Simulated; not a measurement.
# Nb2F9P2, a composed functional: a self-consistent calculation at fixed positions

Program: an electronic-structure code (development build), plane waves with its own PAW datasets. The cell is a crystal's, with a point defect. It was generated, and needn't be a real material.

## Input

Lengths are in Å, energies in eV and positions fractional. Keys for the starting density, mixing and convergence are left out.

```yaml
crystal:
  lattice:
    - [6.994862, -0.029999, 0.061356]
    - [-0.029999, 6.789641, -0.039336]
    - [0.039451, -0.025292, 4.445261]
  atoms:
    - { symbol: Nb, position: [0.245455, 0.257601, 0.797691] }
    - { symbol: Nb, position: [0.754646, 0.754803, 0.23036] }
    - { symbol: F, position: [0.255989, 0.242937, 0.213144] }
    - { symbol: F, position: [0.739656, 0.741447, 0.784514] }
    - { symbol: P, position: [0.250024, 0.735927, 0.511836] }
    - { symbol: P, position: [0.756861, 0.251457, 0.509233] }
    - { symbol: F, position: [0.754965, 0.46619, 0.349809] }
    - { symbol: F, position: [0.038629, 0.752786, 0.308774] }
    - { symbol: F, position: [0.73854, 0.056289, 0.306306] }
    - { symbol: F, position: [0.448134, 0.724104, 0.270005] }
    - { symbol: F, position: [0.240227, 0.532746, 0.714775] }
    - { symbol: F, position: [0.957068, 0.262878, 0.711203] }
    - { symbol: F, position: [0.246384, 0.954106, 0.717406] }
kpoints:
  mp_grid: { grid: [3, 3, 4], shift: [0.5, 0.5, 0.5] }
magnetization:
  spin_polarized: false
scf:
  occupations: { method: cold, width: 0.0872 }
  lower_state_search: "off"
hamiltonian:
  pseudopotentials: { kind: paw }
  xc: { exchange: r2scan, correlation: pbe }
basis:
  ecutwfc: 500
```

## Result

- Free energy: -17920.5554 eV per cell, -1378.5043 eV per atom (its zero depends on the PAW datasets)
- Energy extrapolated to zero smearing: -17920.5535 eV per cell
- Valence electrons: 99
- k-points at the start of the run: 18
- Spin: not polarised

Electrons near each atom are the smooth valence density's integral over a sphere (radii in Å: Nb 1.40, F 0.96, P 1.39). The spheres may overlap, only waves up to 11 Å⁻¹ are summed, and the values aren't ionic charges.

| Atom | Electrons |
|---|---|
| Nb 1 | 11.89 |
| Nb 2 | 11.63 |
| F 3 | 6.80 |
| F 4 | 6.76 |
| P 5 | 6.72 |
| P 6 | 7.14 |
| F 7 | 6.90 |
| F 8 | 6.85 |
| F 9 | 6.90 |
| F 10 | 6.82 |
| F 11 | 6.93 |
| F 12 | 6.86 |
| F 13 | 6.84 |

Long-wave Fourier components of the smooth valence density, as its integral over the cell times exp(-iG·r), in electrons:

| h k l | d, Å | Re | Im |
|---|---|---|---|
| 1 0 0 | 6.994 | 6.90 | -1.89 |
| 0 1 0 | 6.789 | -2.52 | 6.03 |
| 1 -1 0 | 4.892 | 13.9 | 6.26 |
| 1 1 0 | 4.851 | -14.3 | -5.55 |
| 0 0 1 | 4.444 | -11.9 | -4.45 |
| 1 0 1 | 3.781 | 19.0 | 1.92 |
| 0 1 -1 | 3.738 | -14.1 | -0.66 |
| 1 0 -1 | 3.722 | -24.4 | -10.3 |
| 0 1 1 | 3.699 | 17.6 | -3.42 |
| 2 0 0 | 3.497 | -39.5 | 2.15 |
| 0 2 0 | 3.395 | -28.2 | -1.50 |
| 1 -1 1 | 3.324 | 7.67 | 1.39 |
| 1 1 1 | 3.284 | -5.49 | -1.20 |
| 1 1 -1 | 3.270 | -18.9 | 3.21 |

This state isn't known to be the ground state.
